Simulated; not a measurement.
# N4S4C4Eu2, PBE: a self-consistent calculation at fixed positions

Program: an electronic-structure code (development build), plane waves with its own PAW datasets. The cell is strained, with displaced atoms. It was generated, and needn't be a real material.

## Input

Lengths are in Å, energies in eV and positions fractional. Keys for the starting density, mixing and convergence are left out.

```yaml
crystal:
  lattice:
    - [4.89241, 3.272965, 0.008775]
    - [4.947966, -3.355298, 0.00674]
    - [0.21308, -0.004403, -8.233879]
  atoms:
    - { symbol: "N", position: [0.720274, 0.170368, 0.451169] }
    - { symbol: "N", position: [0.848431, 0.273232, 0.055023] }
    - { symbol: "N", position: [0.289326, 0.84519, 0.548413] }
    - { symbol: "N", position: [0.167399, 0.716209, 0.946413] }
    - { symbol: S, position: [0.228534, 0.355613, 0.323226] }
    - { symbol: S, position: [0.642519, 0.771681, 0.178153] }
    - { symbol: S, position: [0.751053, 0.650858, 0.68064] }
    - { symbol: S, position: [0.370272, 0.234779, 0.823034] }
    - { symbol: C, position: [0.527858, 0.250715, 0.397147] }
    - { symbol: C, position: [0.759132, 0.478167, 0.103066] }
    - { symbol: C, position: [0.489934, 0.75155, 0.600391] }
    - { symbol: C, position: [0.247231, 0.511253, 0.888789] }
    - { symbol: Eu, position: [0.098499, 0.913338, 0.256913] }
    - { symbol: Eu, position: [0.897508, 0.096944, 0.74701] }
kpoints:
  mp_grid: { grid: [4, 3, 3], shift: [0.0, 0.5, 0.5] }
magnetization:
  spin_polarized: false
scf:
  occupations: { method: fermi_dirac }
  lower_state_search: "off"
hamiltonian:
  pseudopotentials: { kind: paw }
  xc: pbe
basis:
  ecutwfc: 420
```

## Result

- Free energy: -23671.9647 eV per cell, -1690.8546 eV per atom (its zero depends on the PAW datasets)
- Energy extrapolated to zero smearing: -23671.0493 eV per cell
- Valence electrons: 94
- k-points at the start of the run: 19
- Spin: not polarised

Electrons near each atom are the smooth valence density's integral over a sphere (radii in Å: N 1.02, S 1.32, C 1.06, Eu 1.40). The spheres may overlap, only waves up to 11 Å⁻¹ are summed, and the values aren't ionic charges.

| Atom | Electrons |
|---|---|
| N 1 | 5.41 |
| N 2 | 5.24 |
| N 3 | 5.31 |
| N 4 | 5.17 |
| S 5 | 5.47 |
| S 6 | 5.47 |
| S 7 | 5.78 |
| S 8 | 5.67 |
| C 9 | 4.79 |
| C 10 | 4.55 |
| C 11 | 4.90 |
| C 12 | 4.61 |
| Eu 13 | 14.67 |
| Eu 14 | 14.68 |

Long-wave Fourier components of the smooth valence density, as its integral over the cell times exp(-iG·r), in electrons:

| h k l | d, Å | Re | Im |
|---|---|---|---|
| 0 0 1 | 8.234 | -1.14 | 0.09 |
| 0 1 0 | 5.540 | 15.1 | -1.11 |
| 1 0 0 | 5.454 | 13.3 | 0.66 |
| 1 1 0 | 4.918 | 25.4 | -1.05 |
| 0 1 1 | 4.627 | -1.99 | -0.78 |
| 1 0 1 | 4.574 | -0.19 | -1.28 |
| 0 1 -1 | 4.566 | -14.7 | 0.41 |
| 1 0 -1 | 4.520 | 15.4 | 1.06 |
| 1 1 1 | 4.268 | -2.76 | 0.76 |
| 1 1 -1 | 4.178 | 0.89 | 0.65 |
| 0 0 2 | 4.117 | -17.4 | 0.77 |
| 0 1 2 | 3.327 | -3.58 | 0.12 |
| 1 -1 0 | 3.314 | 1.38 | 1.17 |
| 1 0 2 | 3.307 | -1.26 | 0.05 |

This state isn't known to be the ground state.
